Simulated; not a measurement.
# Sr4CdS4, a composed functional: a self-consistent calculation at fixed positions

Program: an electronic-structure code (development build), plane waves with its own PAW datasets. The cell is a crystal's, with a point defect. It was generated, and needn't be a real material.

## Input

Lengths are in Å, energies in eV and positions fractional. Keys for the starting density, mixing and convergence are left out.

```yaml
crystal:
  lattice:
    - [4.483172, 0.011322, -5.1e-05]
    - [2.220062, -8.51805, -0.024957]
    - [8.8e-05, -0.022384, -7.638473]
  atoms:
    - { symbol: Sr, position: [0.40023, 0.384419, 0.40618] }
    - { symbol: Sr, position: [0.641294, 0.589054, 0.876293] }
    - { symbol: Sr, position: [0.526307, 0.064417, 0.743105] }
    - { symbol: Sr, position: [0.57477, 0.915983, 0.265978] }
    - { symbol: Cd, position: [0.125663, 0.817493, 0.585345] }
    - { symbol: S, position: [0.042177, 0.879198, 0.949531] }
    - { symbol: S, position: [0.882605, 0.145541, 0.415597] }
    - { symbol: S, position: [0.273771, 0.380439, 0.007918] }
    - { symbol: S, position: [0.687466, 0.607687, 0.488236] }
kpoints:
  mp_grid: { grid: [4, 2, 3], shift: [0.5, 0.5, 0.0] }
magnetization:
  spin_polarized: false
scf:
  occupations: { method: fermi_dirac }
hamiltonian:
  pseudopotentials: { kind: paw }
  xc:
    exchange: { pbe: { weight: 1.0, kappa: 0.773, mu: 0.224 } }
    correlation: { pbesol: 1.0 }
basis:
  ecutwfc: 420
```

## Result

- Free energy: -26114.2306 eV per cell, -2901.5812 eV per atom (its zero depends on the PAW datasets)
- Energy extrapolated to zero smearing: -26114.2248 eV per cell
- Valence electrons: 84
- k-points at the start of the run: 12
- Spin: not polarised

Electrons near each atom are the smooth valence density's integral over a sphere (radii in Å: Sr 1.40, Cd 1.40, S 1.32). The spheres may overlap, only waves up to 11 Å⁻¹ are summed, and the values aren't ionic charges.

| Atom | Electrons |
|---|---|
| Sr 1 | 8.11 |
| Sr 2 | 7.99 |
| Sr 3 | 7.99 |
| Sr 4 | 7.98 |
| Cd 5 | 18.79 |
| S 6 | 5.26 |
| S 7 | 5.33 |
| S 8 | 5.22 |
| S 9 | 5.33 |

Long-wave Fourier components of the smooth valence density, as its integral over the cell times exp(-iG·r), in electrons:

| h k l | d, Å | Re | Im |
|---|---|---|---|
| 0 1 0 | 8.524 | 8.37 | 16.0 |
| 0 0 1 | 7.638 | -17.7 | 8.98 |
| 0 1 1 | 5.705 | -16.4 | -4.14 |
| 0 1 -1 | 5.672 | 4.05 | -9.94 |
| 1 0 0 | 4.341 | -4.84 | -4.83 |
| 1 1 0 | 4.330 | 10.1 | 9.47 |
| 0 2 0 | 4.262 | 0.82 | 14.1 |
| 0 0 2 | 3.819 | 10.8 | 4.24 |
| 1 0 -1 | 3.776 | -9.05 | -0.03 |
| 1 0 1 | 3.772 | -1.43 | 9.62 |
| 1 1 1 | 3.770 | -13.2 | 2.71 |
| 1 1 -1 | 3.765 | -13.3 | -11.9 |
| 0 2 1 | 3.731 | 16.9 | -6.93 |
| 0 2 -1 | 3.712 | 2.77 | -2.77 |

This state isn't known to be the ground state.
